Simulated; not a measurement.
# S4Li2Ti2, r2SCAN: a self-consistent calculation at fixed positions

Program: an electronic-structure code (development build), plane waves with its own PAW datasets. The cell is a known structure type with other elements put in, at an estimated volume. It was generated, and needn't be a real material.

## Input

Lengths are in Å, energies in eV and positions fractional. Keys for the starting density, mixing and convergence are left out.

```yaml
crystal:
  lattice:
    - [6.84795395, 0.0, 0.0]
    - [-1.71198899, 2.96525595, 0.0]
    - [0.0, 0.0, 6.21741124]
  atoms:
    - { symbol: S, position: [0.16665, 0.6667, 0.235] }
    - { symbol: S, position: [0.66665, 0.6667, 0.235] }
    - { symbol: S, position: [0.33335, 0.3333, 0.765] }
    - { symbol: S, position: [0.83335, 0.3333, 0.765] }
    - { symbol: Li, position: [0.0, 0.0, 0.5] }
    - { symbol: Li, position: [0.5, 0.0, 0.5] }
    - { symbol: Ti, position: [0.0, 0.0, 0.0], spin: -0.16 }
    - { symbol: Ti, position: [0.5, 0.0, 0.0], spin: -0.16 }
kpoints:
  mp_grid: { grid: [3, 6, 3], shift: [0.5, 0.0, 0.0] }
magnetization:
  spin_polarized: true
scf:
  occupations: { method: fermi_dirac }
  lower_state_search: "off"
hamiltonian:
  pseudopotentials: { kind: paw }
  xc: r2scan
basis:
  ecutwfc: 500
```

## Result

- Free energy: -9055.3891 eV per cell, -1131.9236 eV per atom (its zero depends on the PAW datasets)
- Valence electrons: 54
- Spin: collinear
- Total spin moment of the cell: about -1.0 μB

Electrons near each atom are the smooth valence density's integral over a sphere (radii in Å: S 1.32, Li 1.40, Ti 1.40). The spheres may overlap, only waves up to 11 Å⁻¹ are summed, and the values aren't ionic charges. The spin moments are the program's own, from other spheres that don't overlap.

| Atom | Electrons | Spin moment, μB |
|---|---|---|
| S 1 | 5.52 | 0.01 |
| S 2 | 5.52 | 0.01 |
| S 3 | 5.52 | 0.01 |
| S 4 | 5.52 | 0.01 |
| Li 5 | 2.79 | 0.00 |
| Li 6 | 2.79 | 0.00 |
| Ti 7 | 11.03 | -0.38 |
| Ti 8 | 11.03 | -0.38 |

Long-wave Fourier components of the smooth valence density, as its integral over the cell times exp(-iG·r), in electrons:

| h k l | d, Å | Re | Im |
|---|---|---|---|
| 0 0 1 | 6.217 | 17.6 | 0.00 |
| 0 0 2 | 3.109 | 7.36 | 0.00 |
| 0 1 0 | 2.965 | 12.8 | 0.00 |
| 2 -1 0 | 2.965 | 12.8 | 0.00 |
| 2 0 0 | 2.965 | 12.8 | 0.00 |
| 0 1 1 | 2.676 | 16.6 | 0.00 |
| 0 1 -1 | 2.676 | 1.94 | 0.00 |
| 2 -1 1 | 2.676 | 16.6 | 0.00 |
| 2 -1 -1 | 2.676 | 1.94 | 0.00 |
| 2 0 1 | 2.676 | 1.93 | 0.00 |
| 2 0 -1 | 2.676 | 16.6 | 0.00 |
| 0 1 2 | 2.146 | 16.4 | 0.00 |
| 0 1 -2 | 2.146 | 14.8 | 0.00 |
| 2 -1 2 | 2.146 | 16.4 | 0.00 |

This state isn't known to be the ground state.
